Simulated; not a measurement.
# O7SrAl2Si2, a composed functional: a self-consistent calculation at fixed positions

Program: an electronic-structure code (development build), plane waves with its own PAW datasets. The cell is a known structure type with other elements put in, at an estimated volume. It was generated, and needn't be a real material.

## Input

Lengths are in Å, energies in eV and positions fractional. Keys for the starting density, mixing and convergence are left out.

```yaml
crystal:
  lattice:
    - [2.591317, 4.488286, 0.0]
    - [-2.591317, 4.488286, 0.0]
    - [0.0, -2.992187, 8.432123]
  atoms:
    - { symbol: O, position: [0.5, 0.4999, 0.4999] }
    - { symbol: O, position: [0.3205, 0.9572, 0.7927] }
    - { symbol: O, position: [0.515, 0.3205, 0.7927] }
    - { symbol: O, position: [0.9572, 0.515, 0.7927] }
    - { symbol: O, position: [0.485, 0.0428, 0.2073] }
    - { symbol: O, position: [0.0428, 0.6795, 0.2073] }
    - { symbol: O, position: [0.6795, 0.485, 0.2073] }
    - { symbol: Sr, position: [0.0, 0.0, 0.0] }
    - { symbol: Al, position: [0.5704, 0.5703, 0.7111] }
    - { symbol: Al, position: [0.4296, 0.4297, 0.2889] }
    - { symbol: Si, position: [0.7353, 0.7352, 0.2058] }
    - { symbol: Si, position: [0.2647, 0.2648, 0.7942] }
kpoints:
  mp_grid: { grid: [4, 4, 2], shift: [0.5, 0.5, 0.0] }
magnetization:
  spin_polarized: false
scf:
  occupations: { method: methfessel_paxton, width: 0.1974 }
  lower_state_search: "off"
hamiltonian:
  pseudopotentials: { kind: paw }
  xc: { exchange: b88, correlation: pbe }
basis:
  ecutwfc: 420
```

## Result

- Free energy: -9903.0300 eV per cell, -825.2525 eV per atom (its zero depends on the PAW datasets)
- Energy extrapolated to zero smearing: -9903.0282 eV per cell
- Valence electrons: 66
- k-points at the start of the run: 16
- Spin: not polarised

Electrons near each atom are the smooth valence density's integral over a sphere (radii in Å: O 0.95, Sr 1.40, Al 1.40, Si 1.40). The spheres may overlap, only waves up to 11 Å⁻¹ are summed, and the values aren't ionic charges.

| Atom | Electrons |
|---|---|
| O 1 | 5.76 |
| O 2 | 6.00 |
| O 3 | 6.00 |
| O 4 | 6.00 |
| O 5 | 6.00 |
| O 6 | 6.00 |
| O 7 | 6.00 |
| Sr 8 | 7.98 |
| Al 9 | 3.68 |
| Al 10 | 3.69 |
| Si 11 | 8.64 |
| Si 12 | 8.64 |

Long-wave Fourier components of the smooth valence density, as its integral over the cell times exp(-iG·r), in electrons:

| h k l | d, Å | Re | Im |
|---|---|---|---|
| 0 0 1 | 8.432 | 12.8 | 0.00 |
| 0 1 0 | 4.419 | -6.45 | 0.00 |
| 1 0 0 | 4.419 | -6.45 | 0.00 |
| 1 1 -1 | 4.419 | -6.45 | 0.00 |
| 0 1 -1 | 4.230 | 2.52 | 0.00 |
| 1 0 -1 | 4.230 | 2.52 | 0.00 |
| 1 1 0 | 4.230 | 2.52 | 0.00 |
| 0 0 2 | 4.216 | -20.2 | 0.01 |
| 0 1 1 | 3.660 | 17.2 | 0.01 |
| 1 0 1 | 3.660 | 17.2 | 0.00 |
| 1 1 -2 | 3.660 | 17.2 | 0.00 |
| 0 1 -2 | 3.357 | 0.89 | 0.00 |
| 1 0 -2 | 3.357 | 0.88 | 0.01 |
| 1 1 1 | 3.357 | 0.88 | -0.01 |

This state isn't known to be the ground state.
